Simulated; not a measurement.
# OH2, PBE: a self-consistent calculation at fixed positions

Program: an electronic-structure code (development build), plane waves with its own PAW datasets. The system is an isolated atom, molecule or cluster in a periodic box.

## Input

Lengths are in Å, energies in eV and positions fractional. Keys for the starting density, mixing and convergence are left out.

```yaml
crystal:
  lattice:
    - [9.222607, 0.0, 0.0]
    - [0.0, 8.967624, 0.0]
    - [0.0, 0.0, 8.485634]
  atoms:
    - { symbol: O, position: [0.533574195, 0.545503344, 0.475032761] }
    - { symbol: H, position: [0.437073191, 0.550499221, 0.524967239] }
    - { symbol: H, position: [0.562926809, 0.449500779, 0.487778615] }
kpoints:
  mp_grid: { grid: [1, 1, 1], shift: [0.0, 0.0, 0.0] }
magnetization:
  spin_polarized: false
scf:
  occupations: { method: fermi_dirac }
  lower_state_search: "off"
hamiltonian:
  pseudopotentials: { kind: paw }
  xc: pbe
basis:
  ecutwfc: 420
```

## Result

- Free energy: -599.1150 eV per cell, -199.7050 eV per atom (its zero depends on the PAW datasets)
- Energy extrapolated to zero smearing: -599.1150 eV per cell
- Valence electrons: 8
- k-points at the start of the run: 1
- Spin: not polarised

Electrons near each atom are the smooth valence density's integral over a sphere (radii in Å: O 0.95, H 0.66). The spheres may overlap, only waves up to 11 Å⁻¹ are summed, and the values aren't ionic charges.

| Atom | Electrons |
|---|---|
| O 1 | 6.00 |
| H 2 | 1.00 |
| H 3 | 1.22 |

Long-wave Fourier components of the smooth valence density, as its integral over the cell times exp(-iG·r), in electrons:

| h k l | d, Å | Re | Im |
|---|---|---|---|
| 1 0 0 | 9.223 | -7.44 | 1.33 |
| 0 1 0 | 8.968 | -7.34 | 1.80 |
| 0 0 1 | 8.486 | -7.50 | -0.93 |
| 1 1 0 | 6.429 | 6.59 | -2.90 |
| 1 -1 0 | 6.429 | 7.08 | 0.46 |
| 1 0 1 | 6.245 | 7.20 | -0.37 |
| 1 0 -1 | 6.245 | 6.76 | -2.13 |
| 0 1 1 | 6.164 | 7.11 | -0.82 |
| 0 1 -1 | 6.164 | 6.67 | -2.54 |
| 1 1 1 | 5.125 | -6.60 | 1.96 |
| 1 1 -1 | 5.125 | -5.78 | 3.48 |
| 1 -1 1 | 5.125 | -6.65 | -1.29 |
| 1 -1 -1 | 5.125 | -6.65 | 0.44 |
| 2 0 0 | 4.611 | 6.00 | -2.30 |

This state isn't known to be the ground state.
